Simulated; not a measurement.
# LaBi2O4ISr2H2Br2, r2SCAN: a self-consistent calculation at fixed positions

Program: an electronic-structure code (development build), plane waves with its own PAW datasets. The cell is a stack of two films. It was generated, and needn't be a real material.

## Input

Lengths are in Å, energies in eV and positions fractional. Keys for the starting density, mixing and convergence are left out.

```yaml
crystal:
  lattice:
    - [4.116431, -0.004424, -0.004507]
    - [0.010124, -9.379726, -0.028142]
    - [-0.00846, 0.023081, 7.549663]
  atoms:
    - { symbol: La, position: [0.184526, 0.213817, 0.269199] }
    - { symbol: Bi, position: [0.675464, 0.909917, 0.18384] }
    - { symbol: Bi, position: [0.693151, 0.489607, 0.443803] }
    - { symbol: O, position: [0.692756, 0.060038, 0.366962] }
    - { symbol: O, position: [0.178579, 0.98451, 0.121793] }
    - { symbol: O, position: [0.720274, 0.322712, 0.220157] }
    - { symbol: O, position: [0.152261, 0.39967, 0.478991] }
    - { symbol: I, position: [0.187223, 0.618109, 0.04617] }
    - { symbol: Sr, position: [0.507303, 0.533924, 0.802009] }
    - { symbol: Sr, position: [0.002145, 0.171964, 0.824217] }
    - { symbol: H, position: [0.499197, 0.279662, 0.903692] }
    - { symbol: H, position: [0.960883, 0.402774, 0.692249] }
    - { symbol: Br, position: [0.491595, 0.18769, 0.54625] }
    - { symbol: Br, position: [0.99003, 0.76558, 0.632781] }
kpoints:
  mp_grid: { grid: [5, 2, 3], shift: [0.0, 0.5, 0.5] }
magnetization:
  spin_polarized: false
scf:
  occupations: { method: fermi_dirac, width: 0.0301 }
  lower_state_search: "off"
hamiltonian:
  pseudopotentials: { kind: paw }
  xc: r2scan
basis:
  ecutwfc: 500
```

## Result

- Free energy: -53617.9386 eV per cell, -3829.8528 eV per atom (its zero depends on the PAW datasets)
- Energy extrapolated to zero smearing: -53617.9374 eV per cell
- Valence electrons: 118
- k-points at the start of the run: 15
- Spin: not polarised

Electrons near each atom are the smooth valence density's integral over a sphere (radii in Å: La 1.40, Bi 1.40, O 0.95, I 1.40, Sr 1.40, H 0.66, Br 1.40). The spheres may overlap, only waves up to 11 Å⁻¹ are summed, and the values aren't ionic charges.

| Atom | Electrons |
|---|---|
| La 1 | 8.53 |
| Bi 2 | 12.92 |
| Bi 3 | 12.77 |
| O 4 | 5.79 |
| O 5 | 5.68 |
| O 6 | 5.69 |
| O 7 | 5.74 |
| I 8 | 15.37 |
| Sr 9 | 8.40 |
| Sr 10 | 8.06 |
| H 11 | 0.66 |
| H 12 | 0.64 |
| Br 13 | 6.61 |
| Br 14 | 6.09 |

Long-wave Fourier components of the smooth valence density, as its integral over the cell times exp(-iG·r), in electrons:

| h k l | d, Å | Re | Im |
|---|---|---|---|
| 0 1 0 | 9.380 | -10.3 | -9.58 |
| 0 0 1 | 7.550 | -0.63 | -21.4 |
| 0 1 -1 | 5.899 | 9.47 | 28.5 |
| 0 1 1 | 5.864 | 3.47 | 3.47 |
| 0 2 0 | 4.690 | 11.5 | -7.87 |
| 1 0 0 | 4.116 | 1.53 | 2.72 |
| 0 2 -1 | 3.995 | -13.3 | -3.18 |
| 0 2 1 | 3.973 | 9.66 | -18.5 |
| 0 0 2 | 3.775 | -0.30 | -4.65 |
| 1 1 0 | 3.772 | 4.48 | 6.39 |
| 1 -1 0 | 3.766 | -0.03 | 4.96 |
| 1 0 -1 | 3.617 | -0.93 | -19.6 |
| 1 0 1 | 3.611 | 12.6 | -12.5 |
| 0 1 -2 | 3.509 | -34.3 | 17.5 |

This state isn't known to be the ground state.
